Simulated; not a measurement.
# Nb6Pb2, PBE: a self-consistent calculation at fixed positions

Program: an electronic-structure code (development build), plane waves with its own PAW datasets. The cell matches entry 1522362 of the Crystallography Open Database, at 1.048 times its volume per atom.

## Input

Lengths are in Å, energies in eV and positions fractional. Keys for the starting density, mixing and convergence are left out.

```yaml
crystal:
  lattice:
    - [5.402508, 0.0, 0.0]
    - [0.0, 5.402508, 0.0]
    - [0.0, 0.0, 5.402508]
  atoms:
    - { symbol: Nb, position: [0.25, 0.0, 0.5] }
    - { symbol: Nb, position: [0.5, 0.75, 0.0] }
    - { symbol: Nb, position: [0.75, 0.0, 0.5] }
    - { symbol: Nb, position: [0.5, 0.25, 0.0] }
    - { symbol: Nb, position: [0.0, 0.5, 0.75] }
    - { symbol: Nb, position: [0.0, 0.5, 0.25] }
    - { symbol: Pb, position: [0.0, 0.0, 0.0] }
    - { symbol: Pb, position: [0.5, 0.5, 0.5] }
kpoints:
  mp_grid: { grid: [4, 4, 4], shift: [0.5, 0.5, 0.5] }
magnetization:
  spin_polarized: false
scf:
  occupations: { method: fermi_dirac }
  lower_state_search: "off"
hamiltonian:
  pseudopotentials: { kind: paw }
  xc: pbe
basis:
  ecutwfc: 420
```

## Result

- Free energy: -51125.8041 eV per cell, -6390.7255 eV per atom (its zero depends on the PAW datasets)
- Energy extrapolated to zero smearing: -51125.6342 eV per cell
- Valence electrons: 106
- k-points at the start of the run: 4
- Spin: not polarised

Electrons near each atom are the smooth valence density's integral over a sphere (radii in Å: Nb 1.40, Pb 1.40). The spheres may overlap, only waves up to 11 Å⁻¹ are summed, and the values aren't ionic charges.

| Atom | Electrons |
|---|---|
| Nb 1 | 11.35 |
| Nb 2 | 11.35 |
| Nb 3 | 11.35 |
| Nb 4 | 11.35 |
| Nb 5 | 11.35 |
| Nb 6 | 11.35 |
| Pb 7 | 12.35 |
| Pb 8 | 12.35 |

Long-wave Fourier components of the smooth valence density, as its integral over the cell times exp(-iG·r), in electrons:

| h k l | d, Å | Re | Im |
|---|---|---|---|
| 0 1 1 | 3.820 | 1.46 | 0.00 |
| 0 1 -1 | 3.820 | 1.46 | 0.00 |
| 1 0 1 | 3.820 | 1.46 | 0.00 |
| 1 0 -1 | 3.820 | 1.46 | 0.00 |
| 1 1 0 | 3.820 | 1.46 | 0.00 |
| 1 -1 0 | 3.820 | 1.46 | 0.00 |
| 0 0 2 | 2.701 | 25.4 | 0.00 |
| 0 2 0 | 2.701 | 25.4 | 0.00 |
| 2 0 0 | 2.701 | 25.4 | 0.00 |
| 0 1 2 | 2.416 | 20.2 | 0.00 |
| 0 1 -2 | 2.416 | 20.2 | 0.00 |
| 0 2 1 | 2.416 | -20.2 | 0.00 |
| 0 2 -1 | 2.416 | -20.2 | 0.00 |
| 1 0 2 | 2.416 | -20.2 | 0.00 |

This state isn't known to be the ground state.
